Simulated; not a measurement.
# Th2Se2, PBE: a self-consistent calculation at fixed positions

Program: an electronic-structure code (development build), plane waves with its own PAW datasets. The cell is strained, with displaced atoms. It was generated, and needn't be a real material.

## Input

Lengths are in Å, energies in eV and positions fractional. Keys for the starting density, mixing and convergence are left out.

```yaml
crystal:
  lattice:
    - [-2.961035, 5.805884, 2.945663]
    - [2.941711, -0.013025, 2.952389]
    - [2.946376, 2.904457, -0.01769]
  atoms:
    - { symbol: Th, position: [0.272711, 0.781247, 0.451024] }
    - { symbol: Th, position: [0.769253, 0.279971, 0.466904] }
    - { symbol: Se, position: [0.006799, 0.125318, 0.927736] }
    - { symbol: Se, position: [0.49298, 0.553443, 0.912575] }
kpoints:
  mp_grid: { grid: [3, 5, 5], shift: [0.5, 0.5, 0.5] }
magnetization:
  spin_polarized: false
scf:
  occupations: { method: fermi_dirac }
  lower_state_search: "off"
hamiltonian:
  pseudopotentials: { kind: paw }
  xc: pbe
basis:
  ecutwfc: 420
```

## Result

- Free energy: -37410.5910 eV per cell, -9352.6478 eV per atom (its zero depends on the PAW datasets)
- Energy extrapolated to zero smearing: -37410.5434 eV per cell
- Valence electrons: 56
- k-points at the start of the run: 38
- Spin: not polarised

Electrons near each atom are the smooth valence density's integral over a sphere (radii in Å: Th 1.40, Se 1.40). The spheres may overlap, only waves up to 11 Å⁻¹ are summed, and the values aren't ionic charges.

| Atom | Electrons |
|---|---|
| Th 1 | 8.71 |
| Th 2 | 8.64 |
| Se 3 | 15.41 |
| Se 4 | 15.41 |

Long-wave Fourier components of the smooth valence density, as the integral over the cell of the density times exp(-iG·r), in electrons:

| h k l | d, Å | Re | Im |
|---|---|---|---|
| 1 0 0 | 6.784 | -0.20 | -1.25 |
| 0 1 0 | 3.565 | -2.84 | -4.56 |
| 0 1 1 | 3.544 | 0.10 | -6.49 |
| 1 0 1 | 3.523 | 0.66 | -1.94 |
| 0 0 1 | 3.404 | 11.2 | 8.89 |
| 1 -1 0 | 3.397 | 9.89 | 11.8 |
| 2 0 0 | 3.392 | 14.1 | 2.59 |
| 1 1 1 | 3.377 | 12.7 | -0.68 |
| 1 1 0 | 2.959 | 24.7 | -13.4 |
| 1 -1 -1 | 2.949 | 28.1 | -0.18 |
| 2 0 1 | 2.907 | 25.6 | 10.1 |
| 1 0 -1 | 2.717 | 0.39 | -0.06 |
| 2 -1 0 | 2.691 | -1.39 | 2.40 |
| 2 1 1 | 2.680 | -0.55 | -7.12 |

This state isn't known to be the ground state.
